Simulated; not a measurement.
# B6Bi2Ga2Si2, LDA: a self-consistent calculation at fixed positions

Program: an electronic-structure code (development build), plane waves with its own PAW datasets. The cell is a stack of two films. It was generated, and needn't be a real material.

## Input

Lengths are in Å, energies in eV and positions fractional. Keys for the starting density, mixing and convergence are left out.

```yaml
crystal:
  lattice:
    - [3.845424, -0.033502, -0.01884]
    - [0.026426, -2.943629, -0.02039]
    - [-0.079334, 0.108853, 16.540234]
  atoms:
    - { symbol: B, position: [0.695823, 0.73293, 0.038554] }
    - { symbol: B, position: [0.696481, 0.24057, 0.161413] }
    - { symbol: B, position: [0.693053, 0.746027, 0.280433] }
    - { symbol: B, position: [0.20261, 0.237962, 0.078301] }
    - { symbol: B, position: [0.193981, 0.736419, 0.200219] }
    - { symbol: B, position: [0.20505, 0.245617, 0.320804] }
    - { symbol: Bi, position: [0.192089, 0.36843, 0.438265] }
    - { symbol: Bi, position: [0.669573, 0.861887, 0.761334] }
    - { symbol: Ga, position: [0.692657, 0.851152, 0.54941] }
    - { symbol: Ga, position: [0.186547, 0.356525, 0.651742] }
    - { symbol: Si, position: [0.178673, 0.348418, 0.850702] }
    - { symbol: Si, position: [0.68197, 0.863985, 0.947963] }
kpoints:
  mp_grid: { grid: [5, 6, 1], shift: [0.5, 0.0, 0.0] }
magnetization:
  spin_polarized: false
scf:
  occupations: { method: fermi_dirac }
  lower_state_search: "off"
hamiltonian:
  pseudopotentials: { kind: paw }
  xc: lda
basis:
  ecutwfc: 420
```

## Result

- Free energy: -33679.0804 eV per cell, -2806.5900 eV per atom (its zero depends on the PAW datasets)
- Energy extrapolated to zero smearing: -33678.9828 eV per cell
- Valence electrons: 82
- k-points at the start of the run: 16
- Spin: not polarised

Electrons near each atom are the smooth valence density's integral over a sphere (radii in Å: B 1.15, Bi 1.40, Ga 1.40, Si 1.40). The spheres may overlap, only waves up to 11 Å⁻¹ are summed, and the values aren't ionic charges.

| Atom | Electrons |
|---|---|
| B 1 | 2.84 |
| B 2 | 2.13 |
| B 3 | 2.13 |
| B 4 | 2.09 |
| B 5 | 2.14 |
| B 6 | 2.57 |
| Bi 7 | 13.21 |
| Bi 8 | 13.06 |
| Ga 9 | 11.91 |
| Ga 10 | 11.93 |
| Si 11 | 3.21 |
| Si 12 | 3.80 |

Long-wave Fourier components of the smooth valence density, as its integral over the cell times exp(-iG·r), in electrons:

| h k l | d, Å | Re | Im |
|---|---|---|---|
| 0 0 1 | 16.538 | -20.2 | 14.9 |
| 0 0 2 | 8.269 | 0.22 | -6.32 |
| 0 0 3 | 5.513 | -2.82 | -7.60 |
| 0 0 4 | 4.135 | 5.09 | 1.57 |
| 1 0 0 | 3.845 | -1.07 | -0.40 |
| 1 0 -1 | 3.753 | 3.86 | 10.4 |
| 1 0 1 | 3.737 | -9.81 | 3.41 |
| 1 0 -2 | 3.499 | -0.99 | -1.81 |
| 1 0 2 | 3.474 | 4.37 | -0.84 |
| 0 0 5 | 3.308 | 4.48 | -0.82 |
| 1 0 -3 | 3.168 | 9.67 | -9.41 |
| 1 0 3 | 3.140 | -1.29 | -10.9 |
| 0 1 0 | 2.943 | -0.46 | 0.46 |
| 0 1 -1 | 2.904 | 7.67 | -0.31 |

This state isn't known to be the ground state.
